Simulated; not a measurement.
# NaScSb2, a composed functional: a self-consistent calculation at fixed positions

Program: an electronic-structure code (development build), plane waves with its own PAW datasets. The cell is a known structure type with other elements put in, at an estimated volume. It was generated, and needn't be a real material.

## Input

Lengths are in Å, energies in eV and positions fractional. Keys for the starting density, mixing and convergence are left out.

```yaml
crystal:
  lattice:
    - [4.085533, 0.0, 0.0]
    - [-2.042766, 3.538176, 0.0]
    - [-2.042766, 1.179392, 7.269194]
  atoms:
    - { symbol: Na, position: [0.0, 0.0, 0.0] }
    - { symbol: Sc, position: [0.5, 0.5, 0.5] }
    - { symbol: Sb, position: [0.2401, 0.7599, 0.7203] }
    - { symbol: Sb, position: [0.7599, 0.2401, 0.2797] }
kpoints:
  mp_grid: { grid: [3, 3, 2], shift: [0, 0, 0] }
magnetization:
  spin_polarized: false
scf:
  occupations: { method: methfessel_paxton, width: 0.0768 }
hamiltonian:
  pseudopotentials: { kind: paw }
  xc: { exchange: pbe, correlation: pbe, exx: { coeff: 0.091 } }
basis:
  ecutwfc: 420
```

## Result

The hybrid ran on the mesh above. Its free energy and density were then corrected to a 5×5×3 mesh, by adding the change that a PBE run showed between the two meshes.

- Free energy: -16595.4200 eV per cell, -4148.8550 eV per atom (its zero depends on the PAW datasets)
- Valence electrons: 50
- k-points at the start of the run: 8
- Spin: not polarised

Electrons near each atom are the smooth valence density's integral over a sphere (radii in Å: Na 1.40, Sc 1.40, Sb 1.40). The spheres may overlap, only waves up to 11 Å⁻¹ are summed, and the values aren't ionic charges.

| Atom | Electrons |
|---|---|
| Na 1 | 8.31 |
| Sc 2 | 9.63 |
| Sb 3 | 13.18 |
| Sb 4 | 13.18 |

Long-wave Fourier components of the smooth valence density, as its integral over the cell times exp(-iG·r), in electrons:

| h k l | d, Å | Re | Im |
|---|---|---|---|
| 0 0 1 | 7.269 | -6.42 | 0.00 |
| 0 0 2 | 3.635 | -4.71 | 0.00 |
| 1 0 0 | 3.493 | 1.19 | 0.00 |
| 0 1 0 | 3.493 | 1.19 | 0.00 |
| 1 -1 -1 | 3.493 | 1.19 | 0.00 |
| 1 0 -1 | 3.365 | -5.48 | 0.00 |
| 1 -1 0 | 3.365 | -5.46 | 0.00 |
| 0 1 1 | 3.365 | -5.48 | 0.00 |
| 1 0 1 | 2.968 | 29.8 | 0.00 |
| 0 1 -1 | 2.968 | 29.8 | 0.00 |
| 1 -1 -2 | 2.968 | 29.8 | 0.00 |
| 1 0 -2 | 2.748 | 5.63 | 0.00 |
| 1 -1 1 | 2.748 | 5.62 | 0.00 |
| 0 1 2 | 2.748 | 5.63 | 0.00 |

This state isn't known to be the ground state.
